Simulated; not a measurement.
# PrI3, r2SCAN: a self-consistent calculation at fixed positions

Program: an electronic-structure code (development build), plane waves with its own PAW datasets. The system is an isolated atom, molecule or cluster in a periodic box.

## Input

Lengths are in Å, energies in eV and positions fractional. Keys for the starting density, mixing and convergence are left out.

```yaml
crystal:
  lattice:
    - [15.923557, 0.0, 0.0]
    - [0.0, 15.923557, 0.0]
    - [0.0, 0.0, 15.923557]
  atoms:
    - { symbol: Pr, position: [0.5, 0.5, 0.5], spin: 2 }
    - { symbol: I, position: [0.702211433, 0.5, 0.5] }
    - { symbol: I, position: [0.398894283, 0.675120238, 0.5] }
    - { symbol: I, position: [0.398894283, 0.324879762, 0.5] }
kpoints:
  mp_grid: { grid: [1, 1, 1], shift: [0.0, 0.0, 0.0] }
magnetization:
  spin_polarized: true
scf:
  occupations: { method: fermi_dirac, width: 0.0356 }
hamiltonian:
  pseudopotentials: { kind: paw }
  xc: r2scan
basis:
  ecutwfc: 500
```

## Result

- Free energy: -29536.4335 eV per cell, -7384.1084 eV per atom (its zero depends on the PAW datasets)
- Energy extrapolated to zero smearing: -29536.4331 eV per cell
- Valence electrons: 64
- k-points at the start of the run: 1 (the crystal's symmetry wasn't imposed)
- Spin: collinear
- Total spin moment of the cell: about 2.0 μB

Electrons near each atom are the smooth valence density's integral over a sphere (radii in Å: Pr 1.40, I 1.40). The spheres may overlap, only waves up to 11 Å⁻¹ are summed, and the values aren't ionic charges. The spin moments are the program's own, from other spheres that don't overlap.

| Atom | Electrons | Spin moment, μB |
|---|---|---|
| Pr 1 | 10.22 | 2.29 |
| I 2 | 15.06 | -0.09 |
| I 3 | 15.06 | -0.10 |
| I 4 | 15.06 | -0.10 |

Long-wave Fourier components of the smooth valence density, as its integral over the cell times exp(-iG·r), in electrons:

| h k l | d, Å | Re | Im |
|---|---|---|---|
| 0 0 1 | 15.924 | -62.5 | 0.00 |
| 0 1 0 | 15.924 | -44.0 | 0.00 |
| 1 0 0 | 15.924 | -44.0 | -3.87 |
| 0 1 1 | 11.260 | 42.9 | 0.00 |
| 0 1 -1 | 11.260 | 42.9 | 0.00 |
| 1 0 1 | 11.260 | 42.9 | 3.79 |
| 1 0 -1 | 11.260 | 42.9 | 3.79 |
| 1 1 0 | 11.260 | 28.3 | -6.85 |
| 1 -1 0 | 11.260 | 28.3 | -6.85 |
| 1 1 1 | 9.194 | -27.6 | 6.70 |
| 1 1 -1 | 9.194 | -27.6 | 6.70 |
| 1 -1 1 | 9.194 | -27.6 | 6.70 |
| 1 -1 -1 | 9.194 | -27.6 | 6.70 |
| 0 0 2 | 7.962 | 58.2 | 0.00 |

This state isn't known to be the ground state.
